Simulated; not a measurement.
# FeO3B, a composed functional: a self-consistent calculation at fixed positions

Program: an electronic-structure code (development build), plane waves with its own PAW datasets. The cell is a known structure type with other elements put in, then strained and with its atoms displaced. It was generated, and needn't be a real material.

## Input

Lengths are in Å, energies in eV and positions fractional. Keys for the starting density, mixing and convergence are left out.

```yaml
crystal:
  lattice:
    - [3.370048, 0.074177, -0.079067]
    - [0.097703, 3.30891, 0.017149]
    - [-0.055022, 0.041157, 3.409205]
  atoms:
    - { symbol: Fe, position: [0.495137, 0.507377, 0.513314] }
    - { symbol: O, position: [0.001305, 0.494108, 0.524427] }
    - { symbol: O, position: [0.505014, 0.995941, 0.505819] }
    - { symbol: O, position: [0.499269, 0.495465, 0.00109] }
    - { symbol: B, position: [0.996332, 0.018327, 0.012626] }
kpoints:
  mp_grid: { grid: [5, 5, 5], shift: [0.5, 0.0, 0.0] }
magnetization:
  spin_polarized: false
scf:
  occupations: { method: fermi_dirac }
  lower_state_search: "off"
hamiltonian:
  pseudopotentials: { kind: paw }
  xc:
    exchange: { pbe: { weight: 1.0, kappa: 0.888, mu: 0.1382 } }
    correlation: pbesol
basis:
  ecutwfc: 420
```

## Result

- Free energy: -6285.1578 eV per cell, -1257.0316 eV per atom (its zero depends on the PAW datasets)
- Energy extrapolated to zero smearing: -6285.0958 eV per cell
- Valence electrons: 37
- k-points at the start of the run: 63
- Spin: not polarised

Electrons near each atom are the smooth valence density's integral over a sphere (radii in Å: Fe 1.40, O 0.95, B 1.15). The spheres may overlap, only waves up to 11 Å⁻¹ are summed, and the values aren't ionic charges.

| Atom | Electrons |
|---|---|
| Fe 1 | 20.51 |
| O 2 | 5.85 |
| O 3 | 5.90 |
| O 4 | 5.83 |
| B 5 | 1.95 |

Long-wave Fourier components of the smooth valence density, as the integral over the cell of the density times exp(-iG·r), in electrons:

| h k l | d, Å | Re | Im |
|---|---|---|---|
| 0 0 1 | 3.407 | -15.3 | 1.76 |
| 1 0 0 | 3.365 | -15.3 | -0.25 |
| 0 1 0 | 3.305 | -15.2 | 0.22 |
| 1 0 -1 | 2.443 | 6.74 | 0.63 |
| 1 1 0 | 2.422 | 6.70 | -0.18 |
| 0 1 1 | 2.395 | 6.54 | -1.86 |
| 0 1 -1 | 2.350 | 6.48 | 0.68 |
| 1 0 1 | 2.347 | 6.56 | -0.19 |
| 1 -1 0 | 2.299 | 6.38 | 1.08 |
| 1 1 -1 | 1.988 | 0.96 | 0.19 |
| 1 1 1 | 1.960 | 0.93 | 0.37 |
| 1 -1 -1 | 1.942 | 0.96 | -1.06 |
| 1 -1 1 | 1.871 | 0.62 | -0.83 |
| 0 0 2 | 1.703 | 13.9 | -2.10 |

This state isn't known to be the ground state. Spin polarisation was switched off, and a magnetic state may lie much lower.
